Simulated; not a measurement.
# Fe2Sn2Ag3S8, r2SCAN: a self-consistent calculation at fixed positions

Program: an electronic-structure code (development build), plane waves with its own PAW datasets. The cell is a crystal's, with a point defect. It was generated, and needn't be a real material.

## Input

Lengths are in Å, energies in eV and positions fractional. Keys for the starting density, mixing and convergence are left out.

```yaml
crystal:
  lattice:
    - [-2.883284, 2.940544, 5.610524]
    - [5.773246, -0.007348, 0.007346]
    - [2.868589, 8.982316, -5.702374]
  atoms:
    - { symbol: Fe, position: [0.993318, 0.008708, 0.995553], spin: 4.0 }
    - { symbol: Fe, position: [0.525997, 0.018784, 0.505602], spin: 4.0 }
    - { symbol: Sn, position: [0.275144, 0.527612, 0.247734] }
    - { symbol: Sn, position: [0.772541, 0.497852, 0.756041] }
    - { symbol: Ag, position: [0.885576, 0.738458, 0.374127] }
    - { symbol: Ag, position: [0.120187, 0.25192, 0.616841] }
    - { symbol: Ag, position: [0.629549, 0.241162, 0.121333] }
    - { symbol: S, position: [0.3111, 0.394583, 0.059477] }
    - { symbol: S, position: [0.830367, 0.385602, 0.54779] }
    - { symbol: S, position: [0.176266, 0.102913, 0.434529] }
    - { symbol: S, position: [0.678096, 0.113254, 0.956334] }
    - { symbol: S, position: [0.077632, 0.859216, 0.817965] }
    - { symbol: S, position: [0.594788, 0.89603, 0.313158] }
    - { symbol: S, position: [0.420114, 0.62142, 0.687377] }
    - { symbol: S, position: [0.920217, 0.627655, 0.183918] }
kpoints:
  mp_grid: { grid: [3, 4, 2], shift: [0.0, 0.0, 0.0] }
magnetization:
  spin_polarized: true
scf:
  occupations: { method: fermi_dirac, width: 0.0552 }
hamiltonian:
  pseudopotentials: { kind: paw }
  xc: r2scan
basis:
  ecutwfc: 500
```

## Result

- Free energy: -51109.7953 eV per cell, -3407.3197 eV per atom (its zero depends on the PAW datasets)
- Energy extrapolated to zero smearing: -51109.7711 eV per cell
- Valence electrons: 165
- k-points at the start of the run: 14
- Spin: collinear
- Total spin moment of the cell: about 8.8 μB

Electrons near each atom are the smooth valence density's integral over a sphere (radii in Å: Fe 1.40, Sn 1.40, Ag 1.40, S 1.32). The spheres may overlap, only waves up to 11 Å⁻¹ are summed, and the values aren't ionic charges. The spin moments are the program's own, from other spheres that don't overlap.

| Atom | Electrons | Spin moment, μB |
|---|---|---|
| Fe 1 | 14.85 | 3.69 |
| Fe 2 | 14.89 | 3.59 |
| Sn 3 | 12.07 | 0.00 |
| Sn 4 | 12.04 | -0.01 |
| Ag 5 | 18.28 | 0.04 |
| Ag 6 | 18.12 | 0.05 |
| Ag 7 | 18.23 | 0.05 |
| S 8 | 5.23 | 0.10 |
| S 9 | 5.43 | 0.07 |
| S 10 | 5.31 | 0.07 |
| S 11 | 5.34 | 0.10 |
| S 12 | 5.24 | 0.08 |
| S 13 | 5.35 | 0.07 |
| S 14 | 5.17 | 0.11 |
| S 15 | 5.32 | 0.09 |

Long-wave Fourier components of the smooth valence density, as its integral over the cell times exp(-iG·r), in electrons:

| h k l | d, Å | Re | Im |
|---|---|---|---|
| 0 0 1 | 10.607 | -12.1 | -13.5 |
| 1 0 0 | 6.314 | 14.4 | 15.1 |
| 1 0 -1 | 5.637 | -3.36 | -2.15 |
| 0 0 2 | 5.304 | 9.30 | -15.8 |
| 1 0 1 | 5.236 | 4.88 | 17.6 |
| 0 1 0 | 5.144 | 5.14 | -15.6 |
| 1 -1 -1 | 5.133 | 5.87 | -13.0 |
| 1 -1 0 | 5.058 | 5.60 | -8.95 |
| 0 1 1 | 5.054 | 13.0 | -9.96 |
| 0 1 -1 | 4.295 | -10.7 | -8.96 |
| 1 -1 -2 | 4.280 | -14.8 | -9.19 |
| 1 0 -2 | 4.239 | 11.4 | -10.6 |
| 1 -1 1 | 4.152 | 0.14 | -0.14 |
| 0 1 2 | 4.142 | 0.05 | -8.10 |

This state isn't known to be the ground state.
